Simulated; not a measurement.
# Pb2Sb2O4P2, PBE: a self-consistent calculation at fixed positions

Program: an electronic-structure code (development build), plane waves with its own PAW datasets. The cell is a known structure type with other elements put in, at an estimated volume. It was generated, and needn't be a real material.

## Input

Lengths are in Å, energies in eV and positions fractional. Keys for the starting density, mixing and convergence are left out.

```yaml
crystal:
  lattice:
    - [5.438625, 0.0, 0.0]
    - [2.719313, -5.942885, 0.0]
    - [0.0, 0.0, -5.288172]
  atoms:
    - { symbol: Pb, position: [0.3812, 0.2376, 0.75] }
    - { symbol: Pb, position: [0.6188, 0.7624, 0.25] }
    - { symbol: Sb, position: [0.0795, 0.841, 0.75] }
    - { symbol: Sb, position: [0.9205, 0.159, 0.25] }
    - { symbol: O, position: [0.2183, 0.0, 0.0] }
    - { symbol: O, position: [0.7817, 0.0, 0.5] }
    - { symbol: O, position: [0.7817, 0.0, 0.0] }
    - { symbol: O, position: [0.2183, 0.0, 0.5] }
    - { symbol: P, position: [0.7458, 0.5084, 0.75] }
    - { symbol: P, position: [0.2542, 0.4916, 0.25] }
kpoints:
  mp_grid: { grid: [4, 3, 4], shift: [0.5, 0.5, 0.5] }
magnetization:
  spin_polarized: false
scf:
  occupations: { method: fermi_dirac }
  lower_state_search: "off"
hamiltonian:
  pseudopotentials: { kind: paw }
  xc: pbe
basis:
  ecutwfc: 420
```

## Result

- Free energy: -40557.2260 eV per cell, -4055.7226 eV per atom (its zero depends on the PAW datasets)
- Energy extrapolated to zero smearing: -40557.1280 eV per cell
- Valence electrons: 92
- k-points at the start of the run: 12
- Spin: not polarised

Electrons near each atom are the smooth valence density's integral over a sphere (radii in Å: Pb 1.40, Sb 1.40, O 0.95, P 1.39). The spheres may overlap, only waves up to 11 Å⁻¹ are summed, and the values aren't ionic charges.

| Atom | Electrons |
|---|---|
| Pb 1 | 11.88 |
| Pb 2 | 11.88 |
| Sb 3 | 13.52 |
| Sb 4 | 13.52 |
| O 5 | 5.78 |
| O 6 | 5.78 |
| O 7 | 5.78 |
| O 8 | 5.78 |
| P 9 | 4.09 |
| P 10 | 4.09 |

Long-wave Fourier components of the smooth valence density, as its integral over the cell times exp(-iG·r), in electrons:

| h k l | d, Å | Re | Im |
|---|---|---|---|
| 0 1 0 | 5.943 | 29.9 | 0.00 |
| 1 0 0 | 4.946 | 9.14 | 0.00 |
| 1 1 0 | 4.946 | 9.14 | 0.00 |
| 0 1 1 | 3.951 | 0.57 | 0.00 |
| 0 1 -1 | 3.951 | -0.57 | 0.00 |
| 1 0 1 | 3.612 | 16.7 | 0.00 |
| 1 0 -1 | 3.612 | -16.7 | 0.00 |
| 1 1 1 | 3.612 | -16.7 | 0.00 |
| 1 1 -1 | 3.612 | 16.7 | 0.00 |
| 1 -1 0 | 3.202 | 15.0 | 0.00 |
| 1 2 0 | 3.202 | 15.0 | 0.00 |
| 0 2 0 | 2.971 | -1.02 | 0.00 |
| 1 -1 1 | 2.739 | 29.5 | 0.00 |
| 1 -1 -1 | 2.739 | -29.5 | 0.00 |

This state isn't known to be the ground state.
